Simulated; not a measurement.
# LiClO4Bi2, PBE with spin-orbit coupling: a self-consistent calculation at fixed positions

Program: an electronic-structure code (development build), plane waves with its own PAW datasets. The cell is a known structure type with other elements put in, at an estimated volume, with no exact symmetry. It was generated, and needn't be a real material.

## Input

Lengths are in Å, energies in eV and positions fractional. Keys for the starting density, mixing and convergence are left out.

```yaml
crystal:
  lattice:
    - [3.77567008, -0.01755672, -0.0230872]
    - [-0.01755672, 3.88780832, 0.06204884]
    - [-0.05329042, 0.14322199, 8.67913357]
  atoms:
    - { symbol: Li, position: [0.983388, 0.986112, 0.984991] }
    - { symbol: Cl, position: [0.000604, 0.04161, 0.487792] }
    - { symbol: O, position: [0.489909, 0.057963, 0.849016] }
    - { symbol: O, position: [0.949838, 0.560429, 0.844474] }
    - { symbol: O, position: [0.49515, 0.069945, 0.146151] }
    - { symbol: O, position: [0.965885, 0.425551, 0.150632] }
    - { symbol: Bi, position: [0.560454, 0.467541, 0.716913] }
    - { symbol: Bi, position: [0.550638, 0.477114, 0.300217] }
kpoints:
  mp_grid: { grid: [5, 5, 2], shift: [0.5, 0.0, 0.5] }
magnetization:
  noncollinear: true
  spin_orbit: true
scf:
  occupations: { method: fermi_dirac, width: 0.0572 }
hamiltonian:
  pseudopotentials: { kind: paw_fr }
  xc: pbe
basis:
  ecutwfc: 420
```

## Result

- Free energy: -28425.4249 eV per cell, -3553.1781 eV per atom (its zero depends on the PAW datasets)
- Energy extrapolated to zero smearing: -28425.3804 eV per cell
- Valence electrons: 64
- k-points at the start of the run: 25
- Spin: spinor wavefunctions, with every site's spin moment under 0.01 μB

Electrons near each atom are the smooth valence density's integral over a sphere (radii in Å: Li 1.40, Cl 1.28, O 0.95, Bi 1.40). The spheres may overlap, only waves up to 11 Å⁻¹ are summed, and the values aren't ionic charges.

| Atom | Electrons |
|---|---|
| Li 1 | 2.79 |
| Cl 2 | 6.22 |
| O 3 | 5.60 |
| O 4 | 5.66 |
| O 5 | 5.44 |
| O 6 | 5.48 |
| Bi 7 | 13.26 |
| Bi 8 | 12.84 |

Long-wave Fourier components of the smooth valence density, as its integral over the cell times exp(-iG·r), in electrons:

| h k l | d, Å | Re | Im |
|---|---|---|---|
| 0 0 1 | 8.675 | 2.92 | 0.40 |
| 0 0 2 | 4.338 | -17.6 | 3.02 |
| 0 1 0 | 3.886 | -12.6 | -8.71 |
| 1 0 0 | 3.775 | -11.8 | 8.84 |
| 0 1 1 | 3.590 | -0.20 | -0.81 |
| 0 1 -1 | 3.505 | 5.91 | -0.20 |
| 1 0 -1 | 3.477 | 2.75 | 0.17 |
| 1 0 1 | 3.447 | 1.02 | -0.43 |
| 0 1 2 | 2.942 | 14.8 | 1.99 |
| 0 0 3 | 2.892 | -7.36 | -2.65 |
| 1 0 -2 | 2.865 | 17.2 | -4.24 |
| 0 1 -2 | 2.849 | 21.2 | 2.98 |
| 1 0 2 | 2.831 | 15.9 | -5.34 |
| 1 -1 0 | 2.720 | 2.35 | -11.4 |

A later search on this cell and these settings reached a state 24 meV per atom lower, so the state above isn't the ground state.
